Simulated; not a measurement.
# Ir4Ho2, PBE: a self-consistent calculation at fixed positions

Program: an electronic-structure code (development build), plane waves with its own PAW datasets. The cell is a known structure type with other elements put in, at an estimated volume. It was generated, and needn't be a real material.

## Input

Lengths are in Å, energies in eV and positions fractional. Keys for the starting density, mixing and convergence are left out.

```yaml
crystal:
  lattice:
    - [0.0, 3.790209, 3.790209]
    - [3.790209, 0.0, 3.790209]
    - [3.790209, 3.790209, 0.0]
  atoms:
    - { symbol: Ir, position: [0.625, 0.625, 0.625] }
    - { symbol: Ir, position: [0.125, 0.625, 0.625] }
    - { symbol: Ir, position: [0.625, 0.625, 0.125] }
    - { symbol: Ir, position: [0.625, 0.125, 0.625] }
    - { symbol: Ho, position: [0.0, 0.0, 0.0] }
    - { symbol: Ho, position: [0.25, 0.25, 0.25] }
kpoints:
  mp_grid: { grid: [4, 4, 4], shift: [0.0, 0.0, 0.0] }
magnetization:
  spin_polarized: false
scf:
  occupations: { method: fermi_dirac }
  lower_state_search: "off"
hamiltonian:
  pseudopotentials: { kind: paw }
  xc: pbe
basis:
  ecutwfc: 420
```

## Result

- Free energy: -70379.4076 eV per cell, -11729.9013 eV per atom (its zero depends on the PAW datasets)
- Energy extrapolated to zero smearing: -70378.7009 eV per cell
- Valence electrons: 110
- k-points at the start of the run: 8
- Spin: not polarised

Electrons near each atom are the smooth valence density's integral over a sphere (radii in Å: Ir 1.40, Ho 1.40). The spheres may overlap, only waves up to 11 Å⁻¹ are summed, and the values aren't ionic charges.

| Atom | Electrons |
|---|---|
| Ir 1 | 16.08 |
| Ir 2 | 16.08 |
| Ir 3 | 16.08 |
| Ir 4 | 16.08 |
| Ho 5 | 19.02 |
| Ho 6 | 19.02 |

Long-wave Fourier components of the smooth valence density, as its integral over the cell times exp(-iG·r), in electrons:

| h k l | d, Å | Re | Im |
|---|---|---|---|
| 0 0 1 | 4.377 | -1.83 | 1.83 |
| 0 1 0 | 4.377 | -1.83 | 1.83 |
| 1 0 0 | 4.377 | -1.83 | 1.83 |
| 1 1 1 | 4.377 | -1.83 | -1.83 |
| 0 1 -1 | 2.680 | 24.8 | 0.00 |
| 1 0 -1 | 2.680 | 24.8 | 0.00 |
| 1 1 2 | 2.680 | 24.8 | 0.00 |
| 1 2 1 | 2.680 | 24.8 | 0.00 |
| 1 -1 0 | 2.680 | 24.8 | 0.00 |
| 2 1 1 | 2.680 | 24.8 | 0.00 |
| 0 1 2 | 2.286 | 20.9 | 20.9 |
| 0 2 1 | 2.286 | 20.9 | 20.9 |
| 1 0 2 | 2.286 | 20.9 | 20.9 |
| 1 -1 1 | 2.286 | 20.9 | -20.9 |

This state isn't known to be the ground state.
